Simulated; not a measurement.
# Ag6Sn2, a composed functional: a self-consistent calculation at fixed positions

Program: an electronic-structure code (development build), plane waves with its own PAW datasets. The cell is strained, with displaced atoms. It was generated, and needn't be a real material.

## Input

Lengths are in Å, energies in eV and positions fractional. Keys for the starting density, mixing and convergence are left out.

```yaml
crystal:
  lattice:
    - [5.676382, 0.016144, 0.080464]
    - [0.012931, 4.826296, 0.082705]
    - [0.069898, 0.089697, 5.203568]
  atoms:
    - { symbol: Ag, position: [0.978904, 0.244142, 0.670387] }
    - { symbol: Ag, position: [0.482576, 0.244897, 0.670393] }
    - { symbol: Ag, position: [0.491988, 0.754307, 0.338465] }
    - { symbol: Ag, position: [0.994639, 0.761848, 0.330998] }
    - { symbol: Ag, position: [0.260155, 0.741673, 0.836969] }
    - { symbol: Ag, position: [0.741333, 0.238482, 0.161368] }
    - { symbol: Sn, position: [0.254201, 0.23038, 0.161548] }
    - { symbol: Sn, position: [0.758744, 0.693283, 0.839239] }
kpoints:
  mp_grid: { grid: [3, 4, 4], shift: [0.0, 0.5, 0.0] }
magnetization:
  spin_polarized: false
scf:
  occupations: { method: fermi_dirac }
  lower_state_search: "off"
hamiltonian:
  pseudopotentials: { kind: paw }
  xc:
    exchange: { pbe: { weight: 1.0, kappa: 0.865, mu: 0.219 } }
    correlation: lda
basis:
  ecutwfc: 420
```

## Result

- Free energy: -58028.2929 eV per cell, -7253.5366 eV per atom (its zero depends on the PAW datasets)
- Energy extrapolated to zero smearing: -58028.2578 eV per cell
- Valence electrons: 142
- k-points at the start of the run: 24
- Spin: not polarised

Electrons near each atom are the smooth valence density's integral over a sphere (radii in Å: Ag 1.40, Sn 1.40). The spheres may overlap, only waves up to 11 Å⁻¹ are summed, and the values aren't ionic charges.

| Atom | Electrons |
|---|---|
| Ag 1 | 18.21 |
| Ag 2 | 18.20 |
| Ag 3 | 18.19 |
| Ag 4 | 18.18 |
| Ag 5 | 18.20 |
| Ag 6 | 18.23 |
| Sn 7 | 12.38 |
| Sn 8 | 12.40 |

Long-wave Fourier components of the smooth valence density, as its integral over the cell times exp(-iG·r), in electrons:

| h k l | d, Å | Re | Im |
|---|---|---|---|
| 1 0 0 | 5.675 | -1.69 | 0.10 |
| 0 0 1 | 5.200 | -3.16 | 0.59 |
| 0 1 0 | 4.824 | 0.57 | -0.61 |
| 1 0 1 | 3.887 | 7.68 | 0.32 |
| 1 0 -1 | 3.782 | -7.95 | 0.01 |
| 1 1 0 | 3.684 | 11.3 | -2.04 |
| 1 -1 0 | 3.667 | -10.3 | -3.27 |
| 0 1 1 | 3.599 | 7.65 | -6.79 |
| 0 1 -1 | 3.478 | -11.8 | 4.42 |
| 1 1 1 | 3.071 | 7.41 | -0.40 |
| 1 -1 -1 | 3.008 | -5.44 | -0.93 |
| 1 -1 1 | 2.985 | -4.59 | -3.09 |
| 1 1 -1 | 2.946 | 1.11 | -0.49 |
| 2 0 0 | 2.837 | 8.17 | 9.36 |

This state isn't known to be the ground state.
